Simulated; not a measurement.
# F8Zn2Sr2, PBE: a self-consistent calculation at fixed positions

Program: an electronic-structure code (development build), plane waves with its own PAW datasets. The cell is strained, with displaced atoms. It was generated, and needn't be a real material.

## Input

Lengths are in Å, energies in eV and positions fractional. Keys for the starting density, mixing and convergence are left out.

```yaml
crystal:
  lattice:
    - [0.002082, 5.568124, 0.001844]
    - [5.56164, 0.002082, -0.005268]
    - [2.787497, 2.78313, -5.95103]
  atoms:
    - { symbol: F, position: [0.210687, 0.320145, 0.840625] }
    - { symbol: F, position: [0.041665, 0.173605, 0.368074] }
    - { symbol: F, position: [0.961412, 0.88921, 0.802372] }
    - { symbol: F, position: [0.579061, 0.50875, 0.347076] }
    - { symbol: F, position: [0.528194, 0.919085, 0.66028] }
    - { symbol: F, position: [0.706255, 0.073568, 0.128205] }
    - { symbol: F, position: [0.823836, 0.443776, 0.668199] }
    - { symbol: F, position: [0.179065, 0.755939, 0.115467] }
    - { symbol: Zn, position: [0.050998, 0.991311, 0.009063] }
    - { symbol: Zn, position: [0.735793, 0.221385, 0.525197] }
    - { symbol: Sr, position: [0.468608, 0.525025, 0.97671] }
    - { symbol: Sr, position: [0.213892, 0.730105, 0.500602] }
kpoints:
  mp_grid: { grid: [4, 4, 3], shift: [0.0, 0.5, 0.5] }
magnetization:
  spin_polarized: false
scf:
  occupations: { method: fermi_dirac }
  lower_state_search: "off"
hamiltonian:
  pseudopotentials: { kind: paw }
  xc: pbe
basis:
  ecutwfc: 420
```

## Result

- Free energy: -20204.8844 eV per cell, -1683.7404 eV per atom (its zero depends on the PAW datasets)
- Energy extrapolated to zero smearing: -20204.8844 eV per cell
- Valence electrons: 100
- k-points at the start of the run: 24
- Spin: not polarised

Electrons near each atom are the smooth valence density's integral over a sphere (radii in Å: F 0.96, Zn 1.40, Sr 1.40). The spheres may overlap, only waves up to 11 Å⁻¹ are summed, and the values aren't ionic charges.

| Atom | Electrons |
|---|---|
| F 1 | 6.79 |
| F 2 | 6.79 |
| F 3 | 6.70 |
| F 4 | 6.69 |
| F 5 | 6.80 |
| F 6 | 6.70 |
| F 7 | 6.73 |
| F 8 | 6.94 |
| Zn 9 | 13.54 |
| Zn 10 | 12.53 |
| Sr 11 | 8.05 |
| Sr 12 | 8.03 |

Long-wave Fourier components of the smooth valence density, as the integral over the cell of the density times exp(-iG·r), in electrons:

| h k l | d, Å | Re | Im |
|---|---|---|---|
| 0 0 1 | 5.949 | 0.23 | 6.00 |
| 1 0 0 | 5.045 | 9.44 | 2.84 |
| 0 1 1 | 5.042 | 8.27 | 7.95 |
| 1 0 1 | 5.042 | 5.13 | -12.3 |
| 0 1 0 | 5.035 | 8.47 | -3.94 |
| 1 1 1 | 3.936 | 2.55 | -3.64 |
| 1 -1 0 | 3.933 | 0.30 | 3.43 |
| 1 1 2 | 3.284 | 33.6 | 2.94 |
| 1 -1 -1 | 3.284 | 21.3 | -0.14 |
| 1 1 0 | 3.282 | 31.0 | -0.54 |
| 1 -1 1 | 3.278 | 24.5 | -1.87 |
| 0 1 2 | 3.232 | 12.7 | -12.1 |
| 1 0 -1 | 3.232 | 8.72 | -15.7 |
| 1 0 2 | 3.229 | 13.0 | 1.34 |

This state isn't known to be the ground state.
